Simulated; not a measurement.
# Mn3RbO, r2SCAN: a self-consistent calculation at fixed positions

Program: an electronic-structure code (development build), plane waves with its own PAW datasets. The cell is a known structure type with other elements put in, at an estimated volume. It was generated, and needn't be a real material.

## Input

Lengths are in Å, energies in eV and positions fractional. Keys for the starting density, mixing and convergence are left out.

```yaml
crystal:
  lattice:
    - [4.536657, 0.0, 0.0]
    - [0.0, 4.536657, 0.0]
    - [0.0, 0.0, 4.536657]
  atoms:
    - { symbol: Mn, position: [0.0, 0.5, 0.5] }
    - { symbol: Mn, position: [0.5, 0.0, 0.5] }
    - { symbol: Mn, position: [0.5, 0.5, 0.0] }
    - { symbol: Rb, position: [0.0, 0.0, 0.0] }
    - { symbol: O, position: [0.5, 0.5, 0.5] }
kpoints:
  mp_grid: { grid: [4, 4, 4], shift: [0.5, 0.5, 0.5] }
magnetization:
  spin_polarized: false
scf:
  occupations: { method: cold, width: 0.0362 }
  lower_state_search: "off"
hamiltonian:
  pseudopotentials: { kind: paw }
  xc: r2scan
basis:
  ecutwfc: 500
```

## Result

- Free energy: -15545.6403 eV per cell, -3109.1281 eV per atom (its zero depends on the PAW datasets)
- Energy extrapolated to zero smearing: -15545.6412 eV per cell
- Valence electrons: 60
- k-points at the start of the run: 4
- Spin: not polarised

Electrons near each atom are the smooth valence density's integral over a sphere (radii in Å: Mn 1.40, Rb 1.40, O 0.95). The spheres may overlap, only waves up to 11 Å⁻¹ are summed, and the values aren't ionic charges.

| Atom | Electrons |
|---|---|
| Mn 1 | 14.01 |
| Mn 2 | 14.01 |
| Mn 3 | 14.01 |
| Rb 4 | 7.62 |
| O 5 | 5.55 |

Long-wave Fourier components of the smooth valence density, as its integral over the cell times exp(-iG·r), in electrons:

| h k l | d, Å | Re | Im |
|---|---|---|---|
| 0 0 1 | 4.537 | -11.5 | 0.00 |
| 0 1 0 | 4.537 | -11.5 | 0.00 |
| 1 0 0 | 4.537 | -11.5 | 0.00 |
| 0 1 1 | 3.208 | -1.80 | 0.00 |
| 0 1 -1 | 3.208 | -1.80 | 0.00 |
| 1 0 1 | 3.208 | -1.80 | 0.00 |
| 1 0 -1 | 3.208 | -1.80 | 0.00 |
| 1 1 0 | 3.208 | -1.80 | 0.00 |
| 1 -1 0 | 3.208 | -1.80 | 0.00 |
| 1 1 1 | 2.619 | 27.9 | 0.00 |
| 1 1 -1 | 2.619 | 27.9 | 0.00 |
| 1 -1 1 | 2.619 | 27.9 | 0.00 |
| 1 -1 -1 | 2.619 | 27.9 | 0.00 |
| 0 0 2 | 2.268 | 31.5 | 0.00 |

This state isn't known to be the ground state.
